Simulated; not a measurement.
# Al2H6, a composed functional: a self-consistent calculation at fixed positions

Program: an electronic-structure code (development build), plane waves with its own PAW datasets. The cell is strained, with displaced atoms. It was generated, and needn't be a real material.

## Input

Lengths are in Å, energies in eV and positions fractional. Keys for the starting density, mixing and convergence are left out.

```yaml
crystal:
  lattice:
    - [2.2473, 3.884177, 0.011355]
    - [-2.245423, 3.883093, 0.002318]
    - [0.00738, -2.582097, 3.966994]
  atoms:
    - { symbol: Al, position: [0.004575, 0.978151, 0.991639] }
    - { symbol: Al, position: [0.495678, 0.492967, 0.473964] }
    - { symbol: H, position: [0.869481, 0.6602, 0.766247] }
    - { symbol: H, position: [0.203425, 0.916124, 0.742709] }
    - { symbol: H, position: [0.623544, 0.280518, 0.76316] }
    - { symbol: H, position: [0.087387, 0.414644, 0.238838] }
    - { symbol: H, position: [0.762174, 0.095231, 0.242406] }
    - { symbol: H, position: [0.358659, 0.72359, 0.198896] }
kpoints:
  mp_grid: { grid: [5, 5, 5], shift: [0.0, 0.5, 0.5] }
magnetization:
  spin_polarized: false
scf:
  occupations: { method: fermi_dirac }
  lower_state_search: "off"
hamiltonian:
  pseudopotentials: { kind: paw }
  xc: { exchange: { rpbe: 0.32, pbe: 0.68 }, correlation: pbesol }
basis:
  ecutwfc: 420
```

## Result

- Free energy: -1176.8959 eV per cell, -147.1120 eV per atom (its zero depends on the PAW datasets)
- Energy extrapolated to zero smearing: -1176.8959 eV per cell
- Valence electrons: 12
- k-points at the start of the run: 63
- Spin: not polarised

Electrons near each atom are the smooth valence density's integral over a sphere (radii in Å: Al 1.40, H 0.66). The spheres may overlap, only waves up to 11 Å⁻¹ are summed, and the values aren't ionic charges.

| Atom | Electrons |
|---|---|
| Al 1 | 2.63 |
| Al 2 | 2.21 |
| H 3 | 0.77 |
| H 4 | 0.73 |
| H 5 | 0.72 |
| H 6 | 0.71 |
| H 7 | 0.74 |
| H 8 | 0.77 |

Long-wave Fourier components of the smooth valence density, as its integral over the cell times exp(-iG·r), in electrons:

| h k l | d, Å | Re | Im |
|---|---|---|---|
| 0 0 1 | 3.971 | 0.54 | -0.03 |
| 1 0 0 | 3.704 | 0.51 | 0.07 |
| 0 1 0 | 3.695 | -0.03 | 0.31 |
| 1 1 -1 | 3.689 | -0.05 | -0.04 |
| 0 1 -1 | 3.259 | 1.50 | -0.08 |
| 1 1 0 | 3.259 | 2.07 | 0.46 |
| 1 0 -1 | 3.249 | 1.70 | -0.14 |
| 1 0 1 | 2.371 | -0.52 | -0.03 |
| 0 1 1 | 2.363 | -0.38 | 0.44 |
| 1 1 -2 | 2.360 | -0.33 | 0.08 |
| 1 -1 0 | 2.246 | -1.27 | -0.18 |
| 2 1 -1 | 2.244 | -1.62 | -0.14 |
| 1 2 -1 | 2.243 | -2.07 | 0.43 |
| 1 1 1 | 2.034 | 0.23 | -0.04 |

This state isn't known to be the ground state.
